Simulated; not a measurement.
# Ca2N4H8, a composed functional: a self-consistent calculation at fixed positions

Program: an electronic-structure code (development build), plane waves with its own PAW datasets. The cell is a known structure type with other elements put in, at an estimated volume. It was generated, and needn't be a real material.

## Input

Lengths are in Å, energies in eV and positions fractional. Keys for the starting density, mixing and convergence are left out.

```yaml
crystal:
  lattice:
    - [0.0, 5.330736, 0.0]
    - [5.330736, 0.0, 0.0]
    - [2.665368, 2.665368, -5.334648]
  atoms:
    - { symbol: Ca, position: [0.0, 0.0, 0.0] }
    - { symbol: Ca, position: [0.75, 0.25, 0.5] }
    - { symbol: "N", position: [0.24, 0.24, 0.52] }
    - { symbol: "N", position: [0.99, 0.49, 0.02] }
    - { symbol: "N", position: [0.51, 0.01, 0.98] }
    - { symbol: "N", position: [0.76, 0.76, 0.48] }
    - { symbol: H, position: [0.86, 0.7, 0.6] }
    - { symbol: H, position: [0.45, 0.79, 0.1] }
    - { symbol: H, position: [0.54, 0.7, 0.6] }
    - { symbol: H, position: [0.45, 0.11, 0.1] }
    - { symbol: H, position: [0.89, 0.55, 0.9] }
    - { symbol: H, position: [0.3, 0.14, 0.4] }
    - { symbol: H, position: [0.21, 0.55, 0.9] }
    - { symbol: H, position: [0.3, 0.46, 0.4] }
kpoints:
  mp_grid: { grid: [4, 4, 4], shift: [0.0, 0.0, 0.0] }
magnetization:
  spin_polarized: false
scf:
  occupations: { method: gaussian, width: 0.0157 }
  lower_state_search: "off"
hamiltonian:
  pseudopotentials: { kind: paw }
  xc: { exchange: { pbe: 0.66, b88: 0.34 }, correlation: lyp }
total_charge: 1
basis:
  ecutwfc: 420
```

## Result

- Free energy: -5315.6112 eV per cell, -379.6865 eV per atom (its zero depends on the PAW datasets)
- Energy extrapolated to zero smearing: -5315.6112 eV per cell
- Valence electrons: 47
- k-points at the start of the run: 13
- Spin: not polarised

Electrons near each atom are the smooth valence density's integral over a sphere (radii in Å: Ca 1.40, N 1.02, H 0.66). The spheres may overlap, only waves up to 11 Å⁻¹ are summed, and the values aren't ionic charges.

| Atom | Electrons |
|---|---|
| Ca 1 | 8.34 |
| Ca 2 | 8.34 |
| N 3 | 5.06 |
| N 4 | 5.06 |
| N 5 | 5.06 |
| N 6 | 5.06 |
| H 7 | 0.88 |
| H 8 | 0.88 |
| H 9 | 0.88 |
| H 10 | 0.88 |
| H 11 | 0.88 |
| H 12 | 0.88 |
| H 13 | 0.88 |
| H 14 | 0.88 |

Long-wave Fourier components of the smooth valence density, as its integral over the cell times exp(-iG·r), in electrons:

| h k l | d, Å | Re | Im |
|---|---|---|---|
| 0 1 0 | 4.769 | 6.77 | -6.77 |
| 0 1 1 | 4.769 | 6.77 | 6.77 |
| 1 0 0 | 4.769 | 6.77 | 6.77 |
| 1 0 1 | 4.769 | 6.77 | -6.77 |
| 1 1 0 | 3.079 | -4.71 | 0.00 |
| 1 1 2 | 3.079 | -4.71 | 0.00 |
| 1 -1 1 | 3.079 | -4.71 | 0.00 |
| 1 -1 -1 | 3.079 | -4.71 | 0.00 |
| 0 1 2 | 2.958 | 5.27 | -5.27 |
| 0 1 -1 | 2.958 | 5.27 | 5.27 |
| 1 0 2 | 2.958 | 5.27 | 5.27 |
| 1 0 -1 | 2.958 | 5.27 | -5.27 |
| 0 0 2 | 2.667 | 23.4 | 0.00 |
| 0 2 1 | 2.665 | 23.9 | 0.00 |

This state isn't known to be the ground state.
